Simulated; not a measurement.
# OCH, PBE: a self-consistent calculation at fixed positions

Program: an electronic-structure code (development build), plane waves with its own PAW datasets. The system is an isolated atom, molecule or cluster in a periodic box.

## Input

Lengths are in Å, energies in eV and positions fractional. Keys for the starting density, mixing and convergence are left out.

```yaml
crystal:
  lattice:
    - [10.486032, 0.0, 0.0]
    - [0.0, 9.937069, 0.0]
    - [0.0, 0.0, 10.887351]
  atoms:
    - { symbol: O, position: [0.449484747, 0.536153727, 0.570440363] }
    - { symbol: C, position: [0.523890197, 0.464997972, 0.532103314], spin: 1.0 }
    - { symbol: H, position: [0.550515253, 0.463846273, 0.429559637] }
kpoints:
  mp_grid: { grid: [1, 1, 1], shift: [0.0, 0.0, 0.0] }
magnetization:
  spin_polarized: true
scf:
  occupations: { method: gaussian, width: 0.0106 }
hamiltonian:
  pseudopotentials: { kind: paw }
  xc: pbe
basis:
  ecutwfc: 420
```

## Result

- Free energy: -831.2287 eV per cell, -277.0762 eV per atom (its zero depends on the PAW datasets)
- Energy extrapolated to zero smearing: -831.2287 eV per cell
- Valence electrons: 11
- k-points at the start of the run: 1
- Spin: collinear
- Total spin moment of the cell: about 1.0 μB

Electrons near each atom are the smooth valence density's integral over a sphere (radii in Å: O 0.95, C 1.06, H 0.66). The spheres may overlap, only waves up to 11 Å⁻¹ are summed, and the values aren't ionic charges. The spin moments are the program's own, from other spheres that don't overlap.

| Atom | Electrons | Spin moment, μB |
|---|---|---|
| O 1 | 6.02 | 0.13 |
| C 2 | 5.04 | 0.11 |
| H 3 | 0.78 | 0.09 |

Long-wave Fourier components of the smooth valence density, as its integral over the cell times exp(-iG·r), in electrons:

| h k l | d, Å | Re | Im |
|---|---|---|---|
| 0 0 1 | 10.887 | -9.87 | 2.97 |
| 1 0 0 | 10.486 | -10.2 | -1.01 |
| 0 1 0 | 9.937 | -10.3 | 0.30 |
| 1 0 1 | 7.553 | 9.93 | -1.90 |
| 1 0 -1 | 7.553 | 8.38 | 3.60 |
| 0 1 1 | 7.340 | 8.74 | -3.00 |
| 0 1 -1 | 7.340 | 9.67 | 2.56 |
| 1 1 0 | 7.213 | 10.2 | 0.70 |
| 1 -1 0 | 7.213 | 8.88 | 1.24 |
| 1 1 1 | 6.013 | -9.43 | 2.13 |
| 1 1 -1 | 6.013 | -8.80 | -3.38 |
| 1 -1 1 | 6.013 | -9.14 | 1.37 |
| 1 -1 -1 | 6.013 | -6.82 | -3.40 |
| 0 0 2 | 5.444 | 6.97 | -4.97 |

This state isn't known to be the ground state.
